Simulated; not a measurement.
# Ge2Ti2Gd2, r2SCAN: a self-consistent calculation at fixed positions

Program: an electronic-structure code (development build), plane waves with its own PAW datasets. The cell is strained, with displaced atoms. It was generated, and needn't be a real material.

## Input

Lengths are in Å, energies in eV and positions fractional. Keys for the starting density, mixing and convergence are left out.

```yaml
crystal:
  lattice:
    - [-0.087782, 4.296718, -0.003749]
    - [4.013685, -0.087782, -0.073428]
    - [2.102528, 2.111595, -7.902254]
  atoms:
    - { symbol: Ge, position: [0.124153, 0.140532, 0.757239] }
    - { symbol: Ge, position: [0.890186, 0.883686, 0.240944] }
    - { symbol: Ti, position: [0.496853, 0.00345, 0.999115] }
    - { symbol: Ti, position: [0.997602, 0.523496, 0.008955] }
    - { symbol: Gd, position: [0.318354, 0.316065, 0.352561] }
    - { symbol: Gd, position: [0.689172, 0.653168, 0.64845] }
kpoints:
  mp_grid: { grid: [4, 5, 3], shift: [0.5, 0.5, 0.5] }
magnetization:
  spin_polarized: false
scf:
  occupations: { method: fermi_dirac, width: 0.0149 }
  lower_state_search: standard
hamiltonian:
  pseudopotentials: { kind: paw }
  xc: r2scan
basis:
  ecutwfc: 500
```

## Result

- Free energy: -32294.7106 eV per cell, -5382.4518 eV per atom (its zero depends on the PAW datasets)
- Energy extrapolated to zero smearing: -32294.7080 eV per cell
- Valence electrons: 88
- k-points at the start of the run: 30
- Spin: not polarised

Electrons near each atom are the smooth valence density's integral over a sphere (radii in Å: Ge 1.40, Ti 1.40, Gd 1.40). The spheres may overlap, only waves up to 11 Å⁻¹ are summed, and the values aren't ionic charges.

| Atom | Electrons |
|---|---|
| Ge 1 | 13.13 |
| Ge 2 | 13.16 |
| Ti 3 | 10.68 |
| Ti 4 | 10.74 |
| Gd 5 | 15.86 |
| Gd 6 | 15.85 |

Long-wave Fourier components of the smooth valence density, as its integral over the cell times exp(-iG·r), in electrons:

| h k l | d, Å | Re | Im |
|---|---|---|---|
| 0 0 1 | 7.860 | 3.87 | -0.49 |
| 1 0 1 | 4.145 | 2.89 | -0.90 |
| 1 0 0 | 4.139 | 6.45 | -0.58 |
| 0 0 2 | 3.930 | -12.2 | -1.12 |
| 0 1 1 | 3.919 | 6.63 | -0.52 |
| 0 1 0 | 3.852 | 2.91 | -1.27 |
| 1 0 2 | 3.326 | 8.72 | -1.23 |
| 1 0 -1 | 3.316 | 9.04 | 0.66 |
| 0 1 2 | 3.241 | 9.45 | 4.73 |
| 0 1 -1 | 3.130 | 7.83 | 3.79 |
| 1 -1 0 | 2.994 | 26.0 | -3.37 |
| 1 1 1 | 2.870 | 25.4 | 0.49 |
| 1 -1 -1 | 2.822 | -24.8 | -0.11 |
| 1 -1 1 | 2.775 | -23.9 | 0.15 |

This state isn't known to be the ground state.
